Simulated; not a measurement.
# Cs2InAsF6, PBE: a self-consistent calculation at fixed positions

Program: an electronic-structure code (development build), plane waves with its own PAW datasets. The cell is a known structure type with other elements put in, at an estimated volume. It was generated, and needn't be a real material.

## Input

Lengths are in Å, energies in eV and positions fractional. Keys for the starting density, mixing and convergence are left out.

```yaml
crystal:
  lattice:
    - [0.0, 4.511923, 4.511923]
    - [4.511923, 0.0, 4.511923]
    - [4.511923, 4.511923, 0.0]
  atoms:
    - { symbol: Cs, position: [0.25, 0.25, 0.25] }
    - { symbol: Cs, position: [0.75, 0.75, 0.75] }
    - { symbol: In, position: [0.0, 0.0, 0.0] }
    - { symbol: As, position: [0.5, 0.5, 0.5] }
    - { symbol: F, position: [0.771, 0.229, 0.229] }
    - { symbol: F, position: [0.229, 0.771, 0.229] }
    - { symbol: F, position: [0.229, 0.771, 0.771] }
    - { symbol: F, position: [0.771, 0.229, 0.771] }
    - { symbol: F, position: [0.229, 0.229, 0.771] }
    - { symbol: F, position: [0.771, 0.771, 0.229] }
kpoints:
  mp_grid: { grid: [4, 4, 4], shift: [0.0, 0.0, 0.0] }
magnetization:
  spin_polarized: false
scf:
  occupations: { method: cold, width: 0.0289 }
  lower_state_search: "off"
hamiltonian:
  pseudopotentials: { kind: paw }
  xc: pbe
basis:
  ecutwfc: 420
```

## Result

- Free energy: -26649.4521 eV per cell, -2664.9452 eV per atom (its zero depends on the PAW datasets)
- Energy extrapolated to zero smearing: -26649.4516 eV per cell
- Valence electrons: 88
- k-points at the start of the run: 8
- Spin: not polarised

Electrons near each atom are the smooth valence density's integral over a sphere (radii in Å: Cs 1.40, In 1.40, As 1.40, F 0.96). The spheres may overlap, only waves up to 11 Å⁻¹ are summed, and the values aren't ionic charges.

| Atom | Electrons |
|---|---|
| Cs 1 | 6.71 |
| Cs 2 | 6.71 |
| In 3 | 11.87 |
| As 4 | 13.43 |
| F 5 | 6.69 |
| F 6 | 6.69 |
| F 7 | 6.69 |
| F 8 | 6.69 |
| F 9 | 6.69 |
| F 10 | 6.69 |

Long-wave Fourier components of the smooth valence density, as its integral over the cell times exp(-iG·r), in electrons:

| h k l | d, Å | Re | Im |
|---|---|---|---|
| 0 0 1 | 5.210 | 2.80 | 0.00 |
| 0 1 0 | 5.210 | 2.80 | 0.00 |
| 1 0 0 | 5.210 | 2.80 | 0.00 |
| 1 1 1 | 5.210 | 2.80 | 0.00 |
| 0 1 1 | 4.512 | 24.3 | 0.00 |
| 1 0 1 | 4.512 | 24.3 | 0.00 |
| 1 1 0 | 4.512 | 24.3 | 0.00 |
| 0 1 -1 | 3.190 | 14.3 | 0.00 |
| 1 0 -1 | 3.190 | 14.3 | 0.00 |
| 1 1 2 | 3.190 | 14.3 | 0.00 |
| 1 2 1 | 3.190 | 14.3 | 0.00 |
| 1 -1 0 | 3.190 | 14.3 | 0.00 |
| 2 1 1 | 3.190 | 14.3 | 0.00 |
| 0 1 2 | 2.721 | -3.67 | 0.00 |

This state isn't known to be the ground state.
